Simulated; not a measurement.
# Rh3Pa, r2SCAN with spin-orbit coupling: a self-consistent calculation at fixed positions

Program: an electronic-structure code (development build), plane waves with its own PAW datasets. The cell matches entry 1523566 of the Crystallography Open Database, at 1.007 times its volume per atom.

## Input

Lengths are in Å, energies in eV and positions fractional. Keys for the starting density, mixing and convergence are left out.

```yaml
crystal:
  lattice:
    - [4.046189, 0.0, 0.0]
    - [0.0, 4.046189, 0.0]
    - [0.0, 0.0, 4.046189]
  atoms:
    - { symbol: Rh, position: [0.0, 0.5, 0.5] }
    - { symbol: Rh, position: [0.5, 0.0, 0.5] }
    - { symbol: Rh, position: [0.5, 0.5, 0.0] }
    - { symbol: Pa, position: [0.0, 0.0, 0.0] }
kpoints:
  mp_grid: { grid: [5, 5, 5], shift: [0.5, 0.5, 0.5] }
magnetization:
  noncollinear: true
  spin_orbit: true
scf:
  occupations: { method: fermi_dirac }
hamiltonian:
  pseudopotentials: { kind: paw_fr }
  xc: r2scan
basis:
  ecutwfc: 500
```

## Result

- Free energy: -32856.2033 eV per cell, -8214.0508 eV per atom (its zero depends on the PAW datasets)
- Energy extrapolated to zero smearing: -32856.1469 eV per cell
- Valence electrons: 64
- k-points at the start of the run: 10
- Spin: spinor wavefunctions, with every site's spin moment under 0.01 μB

Electrons near each atom are the smooth valence density's integral over a sphere (radii in Å: Rh 1.40, Pa 1.40). The spheres may overlap, only waves up to 11 Å⁻¹ are summed, and the values aren't ionic charges.

| Atom | Electrons |
|---|---|
| Rh 1 | 16.43 |
| Rh 2 | 16.43 |
| Rh 3 | 16.43 |
| Pa 4 | 9.87 |

Long-wave Fourier components of the smooth valence density, as its integral over the cell times exp(-iG·r), in electrons:

| h k l | d, Å | Re | Im |
|---|---|---|---|
| 0 0 1 | 4.046 | -5.91 | 0.00 |
| 0 1 0 | 4.046 | -5.91 | 0.00 |
| 1 0 0 | 4.046 | -5.91 | 0.00 |
| 0 1 1 | 2.861 | -6.06 | 0.00 |
| 0 1 -1 | 2.861 | -6.06 | 0.00 |
| 1 0 1 | 2.861 | -6.06 | 0.00 |
| 1 0 -1 | 2.861 | -6.06 | 0.00 |
| 1 1 0 | 2.861 | -6.06 | 0.00 |
| 1 -1 0 | 2.861 | -6.06 | 0.00 |
| 1 1 1 | 2.336 | 27.4 | 0.00 |
| 1 1 -1 | 2.336 | 27.4 | 0.00 |
| 1 -1 1 | 2.336 | 27.4 | 0.00 |
| 1 -1 -1 | 2.336 | 27.4 | 0.00 |
| 0 0 2 | 2.023 | 21.9 | 0.00 |

This state isn't known to be the ground state.
